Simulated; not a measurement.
# SnS4Ag2Hg, PBE: a self-consistent calculation at fixed positions

Program: an electronic-structure code (development build), plane waves with its own PAW datasets. The cell is a known structure type with other elements put in, at an estimated volume. It was generated, and needn't be a real material.

## Input

Lengths are in Å, energies in eV and positions fractional. Keys for the starting density, mixing and convergence are left out.

```yaml
crystal:
  lattice:
    - [0.0, 5.83722, 0.0]
    - [5.83722, 0.0, 0.0]
    - [2.91861, 2.91861, -5.717196]
  atoms:
    - { symbol: Sn, position: [0.5, 0.5, 0.0] }
    - { symbol: S, position: [0.3973, 0.3973, 0.7236] }
    - { symbol: S, position: [0.6027, 0.1209, 0.2764] }
    - { symbol: S, position: [0.8791, 0.8791, 0.7236] }
    - { symbol: S, position: [0.1209, 0.6027, 0.2764] }
    - { symbol: Ag, position: [0.75, 0.25, 0.5] }
    - { symbol: Ag, position: [0.25, 0.75, 0.5] }
    - { symbol: Hg, position: [0.0, 0.0, 0.0] }
kpoints:
  mp_grid: { grid: [4, 4, 3], shift: [0.0, 0.0, 0.5] }
magnetization:
  spin_polarized: false
scf:
  occupations: { method: gaussian, width: 0.2469 }
  lower_state_search: "off"
hamiltonian:
  pseudopotentials: { kind: paw }
  xc: pbe
basis:
  ecutwfc: 420
```

## Result

- Free energy: -38628.4213 eV per cell, -4828.5527 eV per atom (its zero depends on the PAW datasets)
- Energy extrapolated to zero smearing: -38628.4165 eV per cell
- Valence electrons: 96
- k-points at the start of the run: 17
- Spin: not polarised

Electrons near each atom are the smooth valence density's integral over a sphere (radii in Å: Sn 1.40, S 1.32, Ag 1.40, Hg 1.40). The spheres may overlap, only waves up to 11 Å⁻¹ are summed, and the values aren't ionic charges.

| Atom | Electrons |
|---|---|
| Sn 1 | 12.16 |
| S 2 | 5.35 |
| S 3 | 5.35 |
| S 4 | 5.35 |
| S 5 | 5.35 |
| Ag 6 | 18.24 |
| Ag 7 | 18.24 |
| Hg 8 | 18.49 |

Long-wave Fourier components of the smooth valence density, as its integral over the cell times exp(-iG·r), in electrons:

| h k l | d, Å | Re | Im |
|---|---|---|---|
| 0 0 1 | 5.717 | -7.81 | 0.00 |
| 0 1 0 | 5.199 | 4.94 | 0.00 |
| 0 1 1 | 5.199 | 4.94 | 0.00 |
| 1 0 0 | 5.199 | 4.94 | 0.00 |
| 1 0 1 | 5.199 | 4.94 | 0.00 |
| 1 1 1 | 4.128 | -4.89 | 0.00 |
| 1 -1 0 | 4.128 | -4.89 | 0.00 |
| 1 1 0 | 3.346 | 49.5 | 12.2 |
| 1 1 2 | 3.346 | 49.5 | -12.2 |
| 1 -1 1 | 3.346 | 49.5 | 12.2 |
| 1 -1 -1 | 3.346 | 49.5 | -12.2 |
| 0 1 2 | 3.191 | 5.25 | 0.00 |
| 0 1 -1 | 3.191 | 5.25 | 0.00 |
| 1 0 2 | 3.191 | 5.25 | 0.00 |

This state isn't known to be the ground state.
